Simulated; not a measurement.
# Mg4Ge2O8, a composed functional: a self-consistent calculation at fixed positions

Program: an electronic-structure code (development build), plane waves with its own PAW datasets. The cell is strained, with displaced atoms. It was generated, and needn't be a real material.

## Input

Lengths are in Å, energies in eV and positions fractional. Keys for the starting density, mixing and convergence are left out.

```yaml
crystal:
  lattice:
    - [0.017291, 4.092109, 4.106672]
    - [4.100137, 0.015348, 4.108615]
    - [4.108062, 4.101978, 0.007423]
  atoms:
    - { symbol: Mg, position: [0.98995, 0.017167, 0.004446] }
    - { symbol: Mg, position: [0.499635, 0.022019, 6.1e-05] }
    - { symbol: Mg, position: [0.975342, 0.000378, 0.510849] }
    - { symbol: Mg, position: [0.99453, 0.493357, 0.016322] }
    - { symbol: Ge, position: [0.631137, 0.638112, 0.608105] }
    - { symbol: Ge, position: [0.392791, 0.353093, 0.381163] }
    - { symbol: O, position: [0.757086, 0.772481, 0.230981] }
    - { symbol: O, position: [0.253585, 0.748037, 0.252034] }
    - { symbol: O, position: [0.747007, 0.759511, 0.754456] }
    - { symbol: O, position: [0.758225, 0.256554, 0.246207] }
    - { symbol: O, position: [0.739232, 0.250505, 0.741541] }
    - { symbol: O, position: [0.232882, 0.246822, 0.76929] }
    - { symbol: O, position: [0.272792, 0.771207, 0.735133] }
    - { symbol: O, position: [0.257364, 0.250542, 0.258395] }
kpoints:
  mp_grid: { grid: [4, 4, 4], shift: [0.0, 0.5, 0.0] }
magnetization:
  spin_polarized: false
scf:
  occupations: { method: gaussian, width: 0.0257 }
  lower_state_search: "off"
hamiltonian:
  pseudopotentials: { kind: paw }
  xc: { exchange: { slater: 0.42, pbe: 0.58 }, correlation: lda }
basis:
  ecutwfc: 420
```

## Result

- Free energy: -20798.6838 eV per cell, -1485.6203 eV per atom (its zero depends on the PAW datasets)
- Energy extrapolated to zero smearing: -20798.6838 eV per cell
- Valence electrons: 116
- k-points at the start of the run: 32
- Spin: not polarised

Electrons near each atom are the smooth valence density's integral over a sphere (radii in Å: Mg 1.40, Ge 1.40, O 0.95). The spheres may overlap, only waves up to 11 Å⁻¹ are summed, and the values aren't ionic charges.

| Atom | Electrons |
|---|---|
| Mg 1 | 10.15 |
| Mg 2 | 10.16 |
| Mg 3 | 10.09 |
| Mg 4 | 9.93 |
| Ge 5 | 14.73 |
| Ge 6 | 14.70 |
| O 7 | 5.86 |
| O 8 | 5.77 |
| O 9 | 5.83 |
| O 10 | 5.92 |
| O 11 | 5.84 |
| O 12 | 5.82 |
| O 13 | 5.85 |
| O 14 | 5.87 |

Long-wave Fourier components of the smooth valence density, as the integral over the cell of the density times exp(-iG·r), in electrons:

| h k l | d, Å | Re | Im |
|---|---|---|---|
| 1 1 1 | 4.745 | 0.07 | -0.35 |
| 0 0 1 | 4.734 | -0.23 | -1.08 |
| 0 1 0 | 4.722 | 3.85 | -2.82 |
| 1 0 0 | 4.719 | -0.72 | 3.31 |
| 1 1 0 | 4.104 | -1.66 | 0.54 |
| 0 1 1 | 4.095 | -0.88 | -0.52 |
| 1 0 1 | 4.089 | 2.35 | -1.04 |
| 1 1 2 | 2.903 | -18.3 | -0.53 |
| 1 2 1 | 2.902 | -17.9 | 2.04 |
| 2 1 1 | 2.899 | -18.4 | -4.66 |
| 1 0 -1 | 2.896 | 18.7 | -0.61 |
| 0 1 -1 | 2.895 | 18.2 | -3.69 |
| 1 -1 0 | 2.885 | 17.9 | 0.43 |
| 2 2 1 | 2.477 | 22.7 | -4.75 |

This state isn't known to be the ground state.
